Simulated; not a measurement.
# Yb2CrH6, r2SCAN +U: a self-consistent calculation at fixed positions

Program: an electronic-structure code (development build), plane waves with its own PAW datasets. The cell is a known structure type with other elements put in, at an estimated volume. It was generated, and needn't be a real material.

## Input

Lengths are in Å, energies in eV and positions fractional. Keys for the starting density, mixing and convergence are left out.

```yaml
crystal:
  lattice:
    - [5.06742511, 0.0, 0.0]
    - [-2.53371256, 4.38852186, 0.0]
    - [0.0, 0.0, 3.77361442]
  atoms:
    - { symbol: Yb, position: [0.3333, 0.6667, 0.2641] }
    - { symbol: Yb, position: [0.6667, 0.3333, 0.7359] }
    - { symbol: Cr, position: [0.0, 0.0, 0.0] }
    - { symbol: H, position: [0.8221, 0.1779, 0.243] }
    - { symbol: H, position: [0.8221, 0.6442, 0.243] }
    - { symbol: H, position: [0.3558, 0.1779, 0.243] }
    - { symbol: H, position: [0.1779, 0.8221, 0.757] }
    - { symbol: H, position: [0.6442, 0.8221, 0.757] }
    - { symbol: H, position: [0.1779, 0.3558, 0.757] }
kpoints:
  mp_grid: { grid: [4, 4, 5], shift: [0.0, 0.0, 0.0] }
magnetization:
  spin_polarized: true
scf:
  occupations: { method: fermi_dirac }
hamiltonian:
  pseudopotentials: { kind: paw }
  xc: r2scan
  hubbard:
    projectors: all-electron-ortho-atomic
    sites:
      - { species: Cr, l: d, u_eff: 4.05 }
      - { species: Yb, l: f, u_eff: 3.67 }
basis:
  ecutwfc: 500
```

## Result

- Free energy: -31091.4928 eV per cell, -3454.6103 eV per atom (its zero depends on the PAW datasets)
- Energy extrapolated to zero smearing: -31091.4699 eV per cell
- Valence electrons: 68
- k-points at the start of the run: 27
- Spin: collinear
- Total spin moment of the cell: about 4.0 μB

Electrons near each atom are the smooth valence density's integral over a sphere (radii in Å: Yb 1.40, Cr 1.40, H 0.66). The spheres may overlap, only waves up to 11 Å⁻¹ are summed, and the values aren't ionic charges. The spin moments are the program's own, from other spheres that don't overlap.

| Atom | Electrons | Spin moment, μB |
|---|---|---|
| Yb 1 | 22.17 | -0.02 |
| Yb 2 | 22.17 | -0.02 |
| Cr 3 | 13.54 | 2.87 |
| H 4 | 0.70 | -0.02 |
| H 5 | 0.70 | -0.02 |
| H 6 | 0.70 | -0.02 |
| H 7 | 0.70 | -0.02 |
| H 8 | 0.70 | -0.02 |
| H 9 | 0.70 | -0.02 |

Long-wave Fourier components of the smooth valence density, as its integral over the cell times exp(-iG·r), in electrons:

| h k l | d, Å | Re | Im |
|---|---|---|---|
| 0 1 0 | 4.388 | -7.81 | 0.00 |
| 1 0 0 | 4.388 | -7.81 | 0.00 |
| 1 -1 0 | 4.388 | -7.83 | 0.00 |
| 0 0 1 | 3.774 | 7.66 | 0.00 |
| 0 1 1 | 2.861 | 36.8 | 0.00 |
| 0 1 -1 | 2.861 | -15.7 | 0.00 |
| 1 0 1 | 2.861 | -15.7 | 0.00 |
| 1 0 -1 | 2.861 | 36.8 | 0.00 |
| 1 -1 1 | 2.861 | 36.8 | 0.00 |
| 1 -1 -1 | 2.861 | -15.7 | 0.00 |
| 1 1 0 | 2.534 | 36.8 | 0.00 |
| 1 -2 0 | 2.534 | 36.8 | 0.00 |
| 2 -1 0 | 2.534 | 36.8 | 0.00 |
| 0 2 0 | 2.194 | -7.51 | 0.00 |

This state isn't known to be the ground state.
